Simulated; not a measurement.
# Ag2La2Sb4, r2SCAN: a self-consistent calculation at fixed positions

Program: an electronic-structure code (development build), plane waves with its own PAW datasets. The cell is a crystal's, with a point defect. It was generated, and needn't be a real material.

## Input

Lengths are in Å, energies in eV and positions fractional. Keys for the starting density, mixing and convergence are left out.

```yaml
crystal:
  lattice:
    - [4.18902, 0.057516, -0.014093]
    - [0.057516, 4.254498, 0.024387]
    - [-0.034876, 0.060349, 10.496834]
  atoms:
    - { symbol: Ag, position: [0.758906, 0.262782, 0.993182] }
    - { symbol: Ag, position: [0.242185, 0.767681, 0.989071] }
    - { symbol: La, position: [0.272533, 0.20985, 0.779581] }
    - { symbol: Sb, position: [0.737539, 0.712424, 0.245837] }
    - { symbol: Sb, position: [0.257609, 0.273358, 0.317836] }
    - { symbol: Sb, position: [0.766708, 0.777401, 0.672715] }
    - { symbol: Sb, position: [0.766978, 0.264067, 0.513824] }
    - { symbol: La, position: [0.26361, 0.705117, 0.490396] }
kpoints:
  mp_grid: { grid: [4, 4, 2], shift: [0.0, 0.0, 0.0] }
magnetization:
  spin_polarized: false
scf:
  occupations: { method: fermi_dirac, width: 0.0773 }
  lower_state_search: "off"
hamiltonian:
  pseudopotentials: { kind: paw }
  xc: r2scan
basis:
  ecutwfc: 500
```

## Result

- Free energy: -53731.0789 eV per cell, -6716.3849 eV per atom (its zero depends on the PAW datasets)
- Energy extrapolated to zero smearing: -53731.0385 eV per cell
- Valence electrons: 120
- k-points at the start of the run: 20
- Spin: not polarised

Electrons near each atom are the smooth valence density's integral over a sphere (radii in Å: Ag 1.40, La 1.40, Sb 1.40). The spheres may overlap, only waves up to 11 Å⁻¹ are summed, and the values aren't ionic charges.

| Atom | Electrons |
|---|---|
| Ag 1 | 18.02 |
| Ag 2 | 18.03 |
| La 3 | 8.34 |
| Sb 4 | 13.11 |
| Sb 5 | 13.43 |
| Sb 6 | 13.62 |
| Sb 7 | 13.58 |
| La 8 | 8.85 |

Long-wave Fourier components of the smooth valence density, as the integral over the cell of the density times exp(-iG·r), in electrons:

| h k l | d, Å | Re | Im |
|---|---|---|---|
| 0 0 1 | 10.496 | 2.09 | -2.10 |
| 0 0 2 | 5.248 | 18.1 | 3.69 |
| 0 1 0 | 4.253 | -3.06 | -0.19 |
| 1 0 0 | 4.188 | 1.13 | 9.60 |
| 0 1 1 | 3.958 | 0.92 | 10.7 |
| 0 1 -1 | 3.926 | 5.37 | -3.57 |
| 1 0 -1 | 3.899 | 4.28 | -7.67 |
| 1 0 1 | 3.880 | -3.40 | -4.25 |
| 0 0 3 | 3.499 | 28.9 | 13.7 |
| 0 1 2 | 3.323 | 13.5 | -11.1 |
| 0 1 -2 | 3.286 | -14.8 | -7.45 |
| 1 0 -2 | 3.284 | -17.0 | 1.85 |
| 1 0 2 | 3.262 | 23.0 | -0.99 |
| 1 1 0 | 3.026 | 8.10 | -2.44 |

This state isn't known to be the ground state.
